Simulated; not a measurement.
# Ni4Ho2Si4, r2SCAN: a self-consistent calculation at fixed positions

Program: an electronic-structure code (development build), plane waves with its own PAW datasets. The cell is a slab in vacuum. It was generated, and needn't be a real material.

## Input

Lengths are in Å, energies in eV and positions fractional. Keys for the starting density, mixing and convergence are left out.

```yaml
crystal:
  lattice:
    - [7.915215, 0.0, 0.0]
    - [-0.995379, 3.815584, 0.0]
    - [0.0, 0.0, 17.690311]
  atoms:
    - { symbol: Ni, position: [0.617063, 0.274112, 0.034902] }
    - { symbol: Ni, position: [0.031266, 0.513875, 0.178321] }
    - { symbol: Ni, position: [0.827988, 0.871141, 0.100529] }
    - { symbol: Ni, position: [0.174921, 0.108848, 0.227753] }
    - { symbol: Ho, position: [0.196641, 0.154388, 0.063304] }
    - { symbol: Ho, position: [0.573917, 0.283157, 0.207119] }
    - { symbol: Si, position: [0.490994, 0.792383, 0.095552] }
    - { symbol: Si, position: [0.878411, 0.016083, 0.236518] }
    - { symbol: Si, position: [0.943035, 0.467752, 0.05427] }
    - { symbol: Si, position: [0.268834, 0.640071, 0.183062] }
kpoints:
  mp_grid: { grid: [3, 5, 1], shift: [0.0, 0.0, 0.0] }
magnetization:
  spin_polarized: false
scf:
  occupations: { method: methfessel_paxton, width: 0.2794 }
  lower_state_search: standard
hamiltonian:
  pseudopotentials: { kind: paw }
  xc: r2scan
basis:
  ecutwfc: 500
```

## Result

- Free energy: -48591.9218 eV per cell, -4859.1922 eV per atom (its zero depends on the PAW datasets)
- Energy extrapolated to zero smearing: -48591.8373 eV per cell
- Valence electrons: 130
- k-points at the start of the run: 8
- Spin: not polarised

Electrons near each atom are the smooth valence density's integral over a sphere (radii in Å: Ni 1.38, Ho 1.40, Si 1.40). The spheres may overlap, only waves up to 11 Å⁻¹ are summed, and the values aren't ionic charges.

| Atom | Electrons |
|---|---|
| Ni 1 | 17.48 |
| Ni 2 | 18.41 |
| Ni 3 | 17.75 |
| Ni 4 | 17.99 |
| Ho 5 | 19.00 |
| Ho 6 | 18.91 |
| Si 7 | 3.62 |
| Si 8 | 3.30 |
| Si 9 | 3.60 |
| Si 10 | 4.78 |

Long-wave Fourier components of the smooth valence density, as the integral over the cell of the density times exp(-iG·r), in electrons:

| h k l | d, Å | Re | Im |
|---|---|---|---|
| 0 0 1 | 17.690 | 75.3 | -86.9 |
| 0 0 2 | 8.845 | -11.4 | -75.2 |
| 1 0 0 | 7.659 | 11.0 | -1.55 |
| 1 0 1 | 7.029 | -2.02 | -6.67 |
| 1 0 -1 | 7.029 | 9.83 | 17.3 |
| 0 0 3 | 5.897 | -24.5 | -13.3 |
| 1 0 2 | 5.790 | -6.23 | 0.54 |
| 1 0 -2 | 5.790 | -11.4 | 24.5 |
| 1 0 3 | 4.672 | -2.21 | 0.25 |
| 1 0 -3 | 4.672 | -28.0 | 7.28 |
| 0 0 4 | 4.423 | 14.9 | -0.23 |
| 1 0 4 | 3.830 | -7.77 | -5.09 |
| 1 0 -4 | 3.830 | -20.6 | -14.5 |
| 2 0 0 | 3.829 | -3.10 | -38.8 |

This state isn't known to be the ground state. Spin polarisation was switched off, and a magnetic state may lie much lower.
